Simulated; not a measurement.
# Br12Sb4I, r2SCAN: a self-consistent calculation at fixed positions

Program: an electronic-structure code (development build), plane waves with its own PAW datasets. The cell is a crystal's, with a point defect. It was generated, and needn't be a real material.

## Input

Lengths are in Å, energies in eV and positions fractional. Keys for the starting density, mixing and convergence are left out.

```yaml
crystal:
  lattice:
    - [10.376178, -0.014772, -0.004686]
    - [-0.017954, 12.644294, 0.008668]
    - [-0.002047, 0.003115, 4.491463]
  atoms:
    - { symbol: Br, position: [0.620146, 0.855809, 0.961962] }
    - { symbol: Br, position: [0.867031, 0.1245, 0.4459] }
    - { symbol: Br, position: [0.124381, 0.645228, 0.096911] }
    - { symbol: Br, position: [0.371423, 0.361232, 0.524709] }
    - { symbol: Br, position: [0.45487, 0.128081, 0.97877] }
    - { symbol: Br, position: [0.033171, 0.870481, 0.507917] }
    - { symbol: Br, position: [0.972193, 0.386259, 0.007568] }
    - { symbol: Br, position: [0.528464, 0.644116, 0.556889] }
    - { symbol: Br, position: [0.278501, 0.882359, 0.968587] }
    - { symbol: Br, position: [0.237238, 0.110833, 0.486849] }
    - { symbol: Br, position: [0.772793, 0.626816, 0.02328] }
    - { symbol: Br, position: [0.739095, 0.379675, 0.503827] }
    - { symbol: Sb, position: [0.433483, 0.965737, 0.294994] }
    - { symbol: Sb, position: [0.032413, 0.038527, 0.762788] }
    - { symbol: Sb, position: [0.947144, 0.532286, 0.73056] }
    - { symbol: Sb, position: [0.533996, 0.463575, 0.242824] }
    - { symbol: I, position: [0.727155, 0.227488, 0.997706] }
kpoints:
  mp_grid: { grid: [2, 2, 4], shift: [0.0, 0.5, 0.5] }
magnetization:
  spin_polarized: false
scf:
  occupations: { method: fermi_dirac }
  lower_state_search: "off"
hamiltonian:
  pseudopotentials: { kind: paw }
  xc: r2scan
basis:
  ecutwfc: 500
```

## Result

- Free energy: -67043.5639 eV per cell, -3943.7391 eV per atom (its zero depends on the PAW datasets)
- Energy extrapolated to zero smearing: -67043.4654 eV per cell
- Valence electrons: 161
- k-points at the start of the run: 8
- Spin: not polarised

Electrons near each atom are the smooth valence density's integral over a sphere (radii in Å: Br 1.40, Sb 1.40, I 1.40). The spheres may overlap, only waves up to 11 Å⁻¹ are summed, and the values aren't ionic charges.

| Atom | Electrons |
|---|---|
| Br 1 | 6.02 |
| Br 2 | 6.16 |
| Br 3 | 6.02 |
| Br 4 | 6.10 |
| Br 5 | 6.14 |
| Br 6 | 6.13 |
| Br 7 | 6.31 |
| Br 8 | 6.00 |
| Br 9 | 6.17 |
| Br 10 | 6.12 |
| Br 11 | 6.10 |
| Br 12 | 6.13 |
| Sb 13 | 12.95 |
| Sb 14 | 13.03 |
| Sb 15 | 13.08 |
| Sb 16 | 12.85 |
| I 17 | 15.12 |

Long-wave Fourier components of the smooth valence density, as its integral over the cell times exp(-iG·r), in electrons:

| h k l | d, Å | Re | Im |
|---|---|---|---|
| 0 1 0 | 12.644 | 3.29 | -14.8 |
| 1 0 0 | 10.376 | -2.17 | 14.2 |
| 1 -1 0 | 8.032 | -15.5 | -25.0 |
| 1 1 0 | 8.010 | 14.4 | -20.9 |
| 0 2 0 | 6.322 | 28.8 | -4.23 |
| 1 -2 0 | 5.406 | -0.36 | 1.40 |
| 1 2 0 | 5.392 | 10.0 | -30.6 |
| 2 0 0 | 5.188 | 24.2 | 4.78 |
| 2 -1 0 | 4.804 | -12.3 | -11.3 |
| 2 1 0 | 4.795 | 4.75 | 14.8 |
| 0 0 1 | 4.492 | 9.85 | 0.33 |
| 0 1 1 | 4.234 | -0.29 | -0.23 |
| 0 1 -1 | 4.231 | 0.38 | -3.44 |
| 0 3 0 | 4.215 | -3.95 | 5.94 |

This state isn't known to be the ground state.
